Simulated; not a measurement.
# ScGa3, PBE: a self-consistent calculation at fixed positions

Program: an electronic-structure code (development build), plane waves with its own PAW datasets. The cell is strained, with displaced atoms. It was generated, and needn't be a real material.

## Input

Lengths are in Å, energies in eV and positions fractional. Keys for the starting density, mixing and convergence are left out.

```yaml
crystal:
  lattice:
    - [4.206258, 0.004792, -0.036417]
    - [0.004792, 4.20095, -0.079807]
    - [-0.036417, -0.079807, 4.248911]
  atoms:
    - { symbol: Sc, position: [0.033469, 0.989513, 0.027605] }
    - { symbol: Ga, position: [0.959483, 0.376877, 0.544556] }
    - { symbol: Ga, position: [0.552252, 0.007748, 0.499347] }
    - { symbol: Ga, position: [0.501428, 0.534901, 0.002118] }
kpoints:
  mp_grid: { grid: [4, 4, 4], shift: [0.5, 0.5, 0.0] }
magnetization:
  spin_polarized: false
scf:
  occupations: { method: methfessel_paxton, width: 0.022 }
  lower_state_search: "off"
hamiltonian:
  pseudopotentials: { kind: paw }
  xc: pbe
basis:
  ecutwfc: 420
```

## Result

- Free energy: -13485.9293 eV per cell, -3371.4823 eV per atom (its zero depends on the PAW datasets)
- Energy extrapolated to zero smearing: -13485.9293 eV per cell
- Valence electrons: 50
- k-points at the start of the run: 32
- Spin: not polarised

Electrons near each atom are the smooth valence density's integral over a sphere (radii in Å: Sc 1.40, Ga 1.40). The spheres may overlap, only waves up to 11 Å⁻¹ are summed, and the values aren't ionic charges.

| Atom | Electrons |
|---|---|
| Sc 1 | 9.59 |
| Ga 2 | 12.15 |
| Ga 3 | 12.12 |
| Ga 4 | 11.98 |

Long-wave Fourier components of the smooth valence density, as its integral over the cell times exp(-iG·r), in electrons:

| h k l | d, Å | Re | Im |
|---|---|---|---|
| 0 0 1 | 4.246 | -2.26 | 1.34 |
| 1 0 0 | 4.206 | -2.51 | 4.47 |
| 0 1 0 | 4.199 | 0.66 | -5.09 |
| 0 1 -1 | 3.043 | -7.39 | 11.8 |
| 1 0 -1 | 3.014 | -2.02 | -7.89 |
| 1 1 0 | 2.974 | 1.92 | -7.37 |
| 1 -1 0 | 2.969 | -1.72 | 7.21 |
| 1 0 1 | 2.963 | -3.73 | -4.78 |
| 0 1 1 | 2.931 | -3.69 | 6.05 |
| 1 1 -1 | 2.482 | 22.7 | 3.20 |
| 1 -1 1 | 2.450 | 25.8 | -8.59 |
| 1 -1 -1 | 2.417 | 28.1 | -2.86 |
| 1 1 1 | 2.393 | 25.5 | -0.98 |
| 0 0 2 | 2.123 | 24.7 | -5.45 |

This state isn't known to be the ground state.
